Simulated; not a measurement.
# PGaO4, PBE: a self-consistent calculation at fixed positions

Program: an electronic-structure code (development build), plane waves with its own PAW datasets. The cell is a known structure type with other elements put in, then strained and with its atoms displaced. It was generated, and needn't be a real material.

## Input

Lengths are in Å, energies in eV and positions fractional. Keys for the starting density, mixing and convergence are left out.

```yaml
crystal:
  lattice:
    - [-0.015226, 4.500312, 0.002614]
    - [4.683995, -0.015226, -0.09051]
    - [2.403751, 2.24054, -3.570735]
  atoms:
    - { symbol: P, position: [0.003955, 0.995227, 0.99337] }
    - { symbol: Ga, position: [0.746673, 0.234362, 0.509519] }
    - { symbol: O, position: [0.361788, 0.261333, 0.765714] }
    - { symbol: O, position: [0.756808, 0.149812, 0.234989] }
    - { symbol: O, position: [0.87225, 0.996454, 0.73934] }
    - { symbol: O, position: [0.009563, 0.611907, 0.272364] }
kpoints:
  mp_grid: { grid: [5, 5, 5], shift: [0.0, 0.0, 0.5] }
magnetization:
  spin_polarized: false
scf:
  occupations: { method: fermi_dirac }
  lower_state_search: "off"
hamiltonian:
  pseudopotentials: { kind: paw }
  xc: pbe
basis:
  ecutwfc: 420
```

## Result

- Free energy: -6804.3178 eV per cell, -1134.0530 eV per atom (its zero depends on the PAW datasets)
- Energy extrapolated to zero smearing: -6804.3178 eV per cell
- Valence electrons: 42
- k-points at the start of the run: 63
- Spin: not polarised

Electrons near each atom are the smooth valence density's integral over a sphere (radii in Å: P 1.39, Ga 1.40, O 0.95). The spheres may overlap, only waves up to 11 Å⁻¹ are summed, and the values aren't ionic charges.

| Atom | Electrons |
|---|---|
| P 1 | 8.56 |
| Ga 2 | 17.46 |
| O 3 | 6.08 |
| O 4 | 6.04 |
| O 5 | 6.22 |
| O 6 | 6.05 |

Long-wave Fourier components of the smooth valence density, as the integral over the cell of the density times exp(-iG·r), in electrons:

| h k l | d, Å | Re | Im |
|---|---|---|---|
| 0 1 1 | 3.972 | 6.55 | 14.5 |
| 0 1 0 | 3.832 | 7.08 | -15.7 |
| 1 0 0 | 3.795 | 7.56 | 14.4 |
| 1 0 1 | 3.792 | 5.56 | -15.0 |
| 0 0 1 | 3.525 | -7.68 | 0.68 |
| 1 -1 0 | 3.255 | -7.90 | 1.26 |
| 1 1 1 | 3.234 | -8.17 | -1.33 |
| 1 -1 -1 | 2.425 | 9.43 | -12.0 |
| 1 1 2 | 2.415 | 7.92 | -12.3 |
| 1 -1 1 | 2.359 | 8.44 | 10.7 |
| 1 1 0 | 2.352 | 8.76 | 11.0 |
| 0 2 1 | 2.341 | -0.09 | 1.95 |
| 2 0 1 | 2.250 | 0.25 | -0.68 |
| 0 1 2 | 2.134 | -2.76 | -5.00 |

This state isn't known to be the ground state.
